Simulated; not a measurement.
# Ni4H, r2SCAN: a self-consistent calculation at fixed positions

Program: an electronic-structure code (development build), plane waves with its own PAW datasets. The cell is a known structure type with other elements put in, then strained and with its atoms displaced. It was generated, and needn't be a real material.

## Input

Lengths are in Å, energies in eV and positions fractional. Keys for the starting density, mixing and convergence are left out.

```yaml
crystal:
  lattice:
    - [-0.003057, 0.003032, 3.373377]
    - [2.71558, -2.714126, 1.681779]
    - [2.722628, 2.718118, -1.686709]
  atoms:
    - { symbol: Ni, position: [0.397647, 0.803417, 0.610386] }
    - { symbol: Ni, position: [0.200425, 0.40463, 0.798911] }
    - { symbol: Ni, position: [0.598009, 0.20703, 0.407697] }
    - { symbol: Ni, position: [0.799095, 0.591502, 0.200781] }
    - { symbol: H, position: [0.000138, 0.996331, 0.999048] }
kpoints:
  mp_grid: { grid: [6, 5, 5], shift: [0.5, 0.5, 0.0] }
magnetization:
  spin_polarized: false
scf:
  occupations: { method: fermi_dirac }
  lower_state_search: "off"
hamiltonian:
  pseudopotentials: { kind: paw }
  xc: r2scan
basis:
  ecutwfc: 500
```

## Result

- Free energy: -23394.6074 eV per cell, -4678.9215 eV per atom (its zero depends on the PAW datasets)
- Energy extrapolated to zero smearing: -23394.4750 eV per cell
- Valence electrons: 73
- k-points at the start of the run: 75
- Spin: not polarised

Electrons near each atom are the smooth valence density's integral over a sphere (radii in Å: Ni 1.38, H 0.66). The spheres may overlap, only waves up to 11 Å⁻¹ are summed, and the values aren't ionic charges.

| Atom | Electrons |
|---|---|
| Ni 1 | 17.95 |
| Ni 2 | 18.00 |
| Ni 3 | 17.96 |
| Ni 4 | 17.96 |
| H 5 | 0.46 |

Long-wave Fourier components of the smooth valence density, as its integral over the cell times exp(-iG·r), in electrons:

| h k l | d, Å | Re | Im |
|---|---|---|---|
| 0 0 1 | 3.847 | -14.3 | 1.39 |
| 0 1 0 | 3.841 | -15.4 | -0.58 |
| 1 0 -1 | 2.869 | -13.1 | 0.55 |
| 1 0 0 | 2.869 | -12.8 | -0.28 |
| 1 1 0 | 2.864 | -11.7 | -0.44 |
| 1 1 -1 | 2.864 | -11.7 | -0.69 |
| 0 1 1 | 2.719 | -13.1 | 1.99 |
| 0 1 -1 | 2.718 | -11.1 | -0.01 |
| 1 0 -2 | 1.974 | -9.50 | 0.86 |
| 1 -1 -1 | 1.974 | 41.7 | 1.89 |
| 1 0 1 | 1.974 | 41.8 | -0.84 |
| 1 -1 0 | 1.974 | -10.6 | -0.84 |
| 1 1 1 | 1.973 | -10.6 | -0.72 |
| 1 1 -2 | 1.972 | 41.6 | 2.20 |

This state isn't known to be the ground state.
